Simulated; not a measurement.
# CoCl3Cs, PBE +U: a self-consistent calculation at fixed positions

Program: an electronic-structure code (development build), plane waves with its own PAW datasets. The cell is a known structure type with other elements put in, at an estimated volume. It was generated, and needn't be a real material.

## Input

Lengths are in Å, energies in eV and positions fractional. Keys for the starting density, mixing and convergence are left out.

```yaml
crystal:
  lattice:
    - [4.82428482, 0.0, 0.0]
    - [0.0, 4.82428482, 0.0]
    - [0.0, 0.0, 4.82428482]
  atoms:
    - { symbol: Co, position: [0.0, 0.0, 0.0], spin: 3.0 }
    - { symbol: Cl, position: [0.5, 0.0, 0.0] }
    - { symbol: Cl, position: [0.0, 0.5, 0.0] }
    - { symbol: Cl, position: [0.0, 0.0, 0.5] }
    - { symbol: Cs, position: [0.5, 0.5, 0.5] }
kpoints:
  mp_grid: { grid: [4, 4, 4], shift: [0.0, 0.0, 0.0] }
magnetization:
  spin_polarized: true
scf:
  occupations: { method: fermi_dirac, width: 0.0457 }
hamiltonian:
  pseudopotentials: { kind: paw }
  xc: pbe
  hubbard:
    sites: [{ species: Co, l: d, u_eff: 6.88 }]
    projectors: all-electron-ortho-atomic
basis:
  ecutwfc: 420
```

## Result

- Free energy: -14039.4303 eV per cell, -2807.8861 eV per atom (its zero depends on the PAW datasets)
- Energy extrapolated to zero smearing: -14039.4303 eV per cell
- Valence electrons: 47
- k-points at the start of the run: 36 (the crystal's symmetry wasn't imposed)
- Spin: collinear
- Total spin moment of the cell: about 3.0 μB

Electrons near each atom are the smooth valence density's integral over a sphere (radii in Å: Co 1.39, Cl 1.28, Cs 1.40). The spheres may overlap, only waves up to 11 Å⁻¹ are summed, and the values aren't ionic charges. The spin moments are the program's own, from other spheres that don't overlap.

| Atom | Electrons | Spin moment, μB |
|---|---|---|
| Co 1 | 16.10 | 2.73 |
| Cl 2 | 6.32 | 0.04 |
| Cl 3 | 6.32 | 0.04 |
| Cl 4 | 6.32 | 0.04 |
| Cs 5 | 6.72 | 0.00 |

Eigenvalues of the Hubbard occupation matrices (spin up; spin down):

- Co 1 3d: 1.00 1.00 1.00 1.00 1.00; 0.03 0.10 0.10 1.00 1.00

Long-wave Fourier components of the smooth valence density, as the integral over the cell of the density times exp(-iG·r), in electrons:

| h k l | d, Å | Re | Im |
|---|---|---|---|
| 0 0 1 | 4.824 | 14.4 | 0.00 |
| 0 1 0 | 4.824 | 14.4 | 0.00 |
| 1 0 0 | 4.824 | 14.4 | 0.00 |
| 0 1 1 | 3.411 | 12.7 | 0.00 |
| 0 1 -1 | 3.411 | 12.6 | 0.00 |
| 1 0 1 | 3.411 | 12.6 | 0.00 |
| 1 0 -1 | 3.411 | 12.7 | 0.00 |
| 1 1 0 | 3.411 | 12.6 | 0.00 |
| 1 -1 0 | 3.411 | 12.7 | 0.00 |
| 1 1 1 | 2.785 | -0.10 | 0.00 |
| 1 1 -1 | 2.785 | -0.10 | 0.00 |
| 1 -1 1 | 2.785 | -0.10 | 0.00 |
| 1 -1 -1 | 2.785 | -0.08 | 0.00 |
| 0 0 2 | 2.412 | 19.7 | 0.00 |

This state isn't known to be the ground state.
